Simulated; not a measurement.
# Se4TiCr, PBE +U: a self-consistent calculation at fixed positions

Program: an electronic-structure code (development build), plane waves with its own PAW datasets. The cell is a known structure type with other elements put in, then strained and with its atoms displaced. It was generated, and needn't be a real material.

## Input

Lengths are in Å, energies in eV and positions fractional. Keys for the starting density, mixing and convergence are left out.

```yaml
crystal:
  lattice:
    - [6.000466, 0.00235, 0.03156]
    - [0.001413, 3.579443, 0.017198]
    - [0.032077, 0.029061, 6.110368]
  atoms:
    - { symbol: Se, position: [0.25217, 0.003779, 0.333645] }
    - { symbol: Se, position: [0.751707, 0.992821, 0.680816] }
    - { symbol: Ti, position: [0.999048, 0.997004, 0.002279] }
    - { symbol: Se, position: [0.247884, 0.507728, 0.827291] }
    - { symbol: Se, position: [0.756591, 0.515735, 0.175279] }
    - { symbol: Cr, position: [0.998117, 0.519003, 0.489862] }
kpoints:
  mp_grid: { grid: [3, 5, 3], shift: [0.0, 0.5, 0.0] }
magnetization:
  spin_polarized: false
scf:
  occupations: { method: gaussian, width: 0.0141 }
  lower_state_search: "off"
hamiltonian:
  pseudopotentials: { kind: paw }
  xc: pbe
  hubbard:
    projectors: all-electron-ortho-atomic
    sites: [{ species: Cr, l: d, u_eff: 6.51 }]
basis:
  ecutwfc: 420
```

## Result

- Free energy: -27751.3946 eV per cell, -4625.2324 eV per atom (its zero depends on the PAW datasets)
- Energy extrapolated to zero smearing: -27751.3945 eV per cell
- Valence electrons: 90
- k-points at the start of the run: 23
- Spin: not polarised

Electrons near each atom are the smooth valence density's integral over a sphere (radii in Å: Se 1.40, Ti 1.40, Cr 1.40). The spheres may overlap, only waves up to 11 Å⁻¹ are summed, and the values aren't ionic charges.

| Atom | Electrons |
|---|---|
| Se 1 | 15.01 |
| Se 2 | 15.01 |
| Ti 3 | 11.07 |
| Se 4 | 15.02 |
| Se 5 | 15.10 |
| Cr 6 | 13.34 |

Eigenvalues of the Hubbard occupation matrices (for one spin):

- Cr 6 3d: 0.06 0.14 0.50 0.74 0.98

Long-wave Fourier components of the smooth valence density, as its integral over the cell times exp(-iG·r), in electrons:

| h k l | d, Å | Re | Im |
|---|---|---|---|
| 0 0 1 | 6.110 | -2.12 | -0.43 |
| 1 0 0 | 6.000 | 23.4 | 0.20 |
| 1 0 1 | 4.304 | -1.69 | -0.13 |
| 1 0 -1 | 4.259 | -1.77 | 1.66 |
| 0 1 0 | 3.579 | -1.97 | 3.43 |
| 0 1 1 | 3.101 | -3.66 | 0.70 |
| 0 1 -1 | 3.076 | -3.48 | -1.33 |
| 1 1 0 | 3.075 | -4.05 | 1.34 |
| 1 -1 0 | 3.073 | -1.34 | -1.38 |
| 0 0 2 | 3.055 | -8.61 | 2.35 |
| 2 0 0 | 3.000 | -26.8 | 1.45 |
| 1 1 1 | 2.762 | -21.0 | 2.32 |
| 1 -1 -1 | 2.748 | 51.4 | 2.22 |
| 1 -1 1 | 2.742 | -21.3 | 1.85 |

This state isn't known to be the ground state.
